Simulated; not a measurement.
# Tb2Te2, PBE: a self-consistent calculation at fixed positions

Program: an electronic-structure code (development build), plane waves with its own PAW datasets. The cell matches entry 1527629 of the Crystallography Open Database, at 1.034 times its volume per atom.

## Input

Lengths are in Å, energies in eV and positions fractional. Keys for the starting density, mixing and convergence are left out.

```yaml
crystal:
  lattice:
    - [3.10261856, 6.20523712, 3.10261856]
    - [3.10261856, 0.0, 3.10261856]
    - [-3.10261856, 0.0, 3.10261856]
  atoms:
    - { symbol: Tb, position: [0.0, 0.0, 0.0], spin: 6.0 }
    - { symbol: Tb, position: [0.5, 0.0, 0.5], spin: -6.0 }
    - { symbol: Te, position: [0.0, 0.5, 0.5] }
    - { symbol: Te, position: [0.5, 0.5, 0.0] }
kpoints:
  mp_grid: { grid: [3, 5, 4], shift: [0.5, 0.0, 0.0] }
magnetization:
  spin_polarized: true
scf:
  occupations: { method: fermi_dirac }
hamiltonian:
  pseudopotentials: { kind: paw }
  xc: pbe
basis:
  ecutwfc: 420
```

## Result

- Free energy: -33853.3829 eV per cell, -8463.3457 eV per atom (its zero depends on the PAW datasets)
- Energy extrapolated to zero smearing: -33853.1737 eV per cell
- Valence electrons: 70
- k-points at the start of the run: 24
- Spin: collinear
- Total spin moment of the cell: about 0.0 μB

Electrons near each atom are the smooth valence density's integral over a sphere (radii in Å: Tb 1.40, Te 1.40). The spheres may overlap, only waves up to 11 Å⁻¹ are summed, and the values aren't ionic charges. The spin moments are the program's own, from other spheres that don't overlap.

| Atom | Electrons | Spin moment, μB |
|---|---|---|
| Tb 1 | 16.80 | 5.61 |
| Tb 2 | 16.80 | -5.61 |
| Te 3 | 14.29 | -0.01 |
| Te 4 | 14.29 | 0.01 |

Long-wave Fourier components of the smooth valence density, as its integral over the cell times exp(-iG·r), in electrons:

| h k l | d, Å | Re | Im |
|---|---|---|---|
| 0 1 0 | 3.583 | 4.43 | 0.00 |
| 1 0 1 | 3.583 | 4.44 | 0.00 |
| 1 0 -1 | 3.583 | 4.44 | 0.00 |
| 2 1 0 | 3.583 | 4.43 | 0.00 |
| 1 1 1 | 3.103 | 43.1 | 0.00 |
| 2 0 0 | 3.103 | 43.1 | 0.00 |
| 1 1 -1 | 3.103 | 43.1 | 0.00 |
| 1 -1 1 | 2.194 | 30.8 | 0.00 |
| 3 1 1 | 2.194 | 30.8 | 0.00 |
| 0 0 2 | 2.194 | 30.8 | 0.00 |
| 1 -1 -1 | 2.194 | 30.8 | 0.00 |
| 3 1 -1 | 2.194 | 30.8 | 0.00 |
| 2 2 0 | 2.194 | 30.8 | 0.00 |
| 0 1 2 | 1.871 | 3.27 | 0.00 |

This state isn't known to be the ground state. An open f shell has many self-consistent states, and a run often ends in a higher one.
